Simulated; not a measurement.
# O10Sr2CsTa3, r2SCAN: a self-consistent calculation at fixed positions

Program: an electronic-structure code (development build), plane waves with its own PAW datasets. The cell is strained, with displaced atoms. It was generated, and needn't be a real material.

## Input

Lengths are in Å, energies in eV and positions fractional. Keys for the starting density, mixing and convergence are left out.

```yaml
crystal:
  lattice:
    - [3.91650406, -0.01208238, 0.0058458]
    - [-0.01208238, 3.93294037, 0.02157625]
    - [0.0232931, 0.08597242, 15.50763338]
  atoms:
    - { symbol: O, position: [0.0043387, 0.4940598, 0.2596711] }
    - { symbol: O, position: [0.4913591, 0.99697305, 0.25483917] }
    - { symbol: O, position: [0.99687516, 0.49351464, 0.74099358] }
    - { symbol: O, position: [0.50689553, 0.99728982, 0.7446544] }
    - { symbol: Sr, position: [0.4937134, 0.49899134, 0.14129333] }
    - { symbol: Sr, position: [0.49551035, 0.51700478, 0.85251538] }
    - { symbol: O, position: [0.00439796, 0.98570087, 0.39800951] }
    - { symbol: O, position: [0.00840211, 0.99834711, 0.60326548] }
    - { symbol: Cs, position: [0.48954934, 0.50826991, 0.49966645] }
    - { symbol: Ta, position: [0.00722628, 0.99928252, 0.28213999] }
    - { symbol: Ta, position: [0.0042674, 0.99733619, 0.7160558] }
    - { symbol: O, position: [0.98737565, 0.00746245, 0.12766035] }
    - { symbol: O, position: [0.99809232, 0.0023973, 0.87057776] }
    - { symbol: O, position: [0.00069278, 0.50846468, 0.00110472] }
    - { symbol: O, position: [0.50875295, 0.00075031, 0.00237762] }
    - { symbol: Ta, position: [0.99694965, 0.0103891, 0.00037489] }
kpoints:
  mp_grid: { grid: [5, 5, 2], shift: [0.5, 0.0, 0.5] }
magnetization:
  spin_polarized: false
scf:
  occupations: { method: fermi_dirac }
  lower_state_search: "off"
hamiltonian:
  pseudopotentials: { kind: paw }
  xc: r2scan
basis:
  ecutwfc: 500
```

## Result

- Free energy: -48339.8297 eV per cell, -3021.2394 eV per atom (its zero depends on the PAW datasets)
- Energy extrapolated to zero smearing: -48339.8297 eV per cell
- Valence electrons: 128
- k-points at the start of the run: 25
- Spin: not polarised

Electrons near each atom are the smooth valence density's integral over a sphere (radii in Å: O 0.95, Sr 1.40, Cs 1.40, Ta 1.40). The spheres may overlap, only waves up to 11 Å⁻¹ are summed, and the values aren't ionic charges.

| Atom | Electrons |
|---|---|
| O 1 | 5.83 |
| O 2 | 5.83 |
| O 3 | 5.83 |
| O 4 | 5.83 |
| Sr 5 | 8.03 |
| Sr 6 | 8.05 |
| O 7 | 5.74 |
| O 8 | 5.79 |
| Cs 9 | 6.69 |
| Ta 10 | 11.97 |
| Ta 11 | 12.08 |
| O 12 | 5.76 |
| O 13 | 5.74 |
| O 14 | 5.86 |
| O 15 | 5.87 |
| Ta 16 | 12.01 |

Long-wave Fourier components of the smooth valence density, as the integral over the cell of the density times exp(-iG·r), in electrons:

| h k l | d, Å | Re | Im |
|---|---|---|---|
| 0 0 1 | 15.507 | 20.1 | 0.10 |
| 0 0 2 | 7.753 | -15.0 | -0.66 |
| 0 0 3 | 5.169 | 11.5 | -1.27 |
| 0 1 0 | 3.933 | 28.8 | 0.71 |
| 1 0 0 | 3.916 | 28.8 | -0.92 |
| 0 0 4 | 3.877 | 24.4 | -1.18 |
| 0 1 1 | 3.822 | 0.57 | -0.90 |
| 0 1 -1 | 3.802 | 1.52 | -0.71 |
| 1 0 1 | 3.800 | -0.15 | 1.20 |
| 1 0 -1 | 3.795 | 1.08 | 1.28 |
| 0 1 2 | 3.523 | -6.33 | -0.25 |
| 1 0 2 | 3.500 | -4.77 | 0.76 |
| 0 1 -2 | 3.492 | -4.06 | 0.28 |
| 1 0 -2 | 3.491 | -5.30 | 0.66 |

This state isn't known to be the ground state.
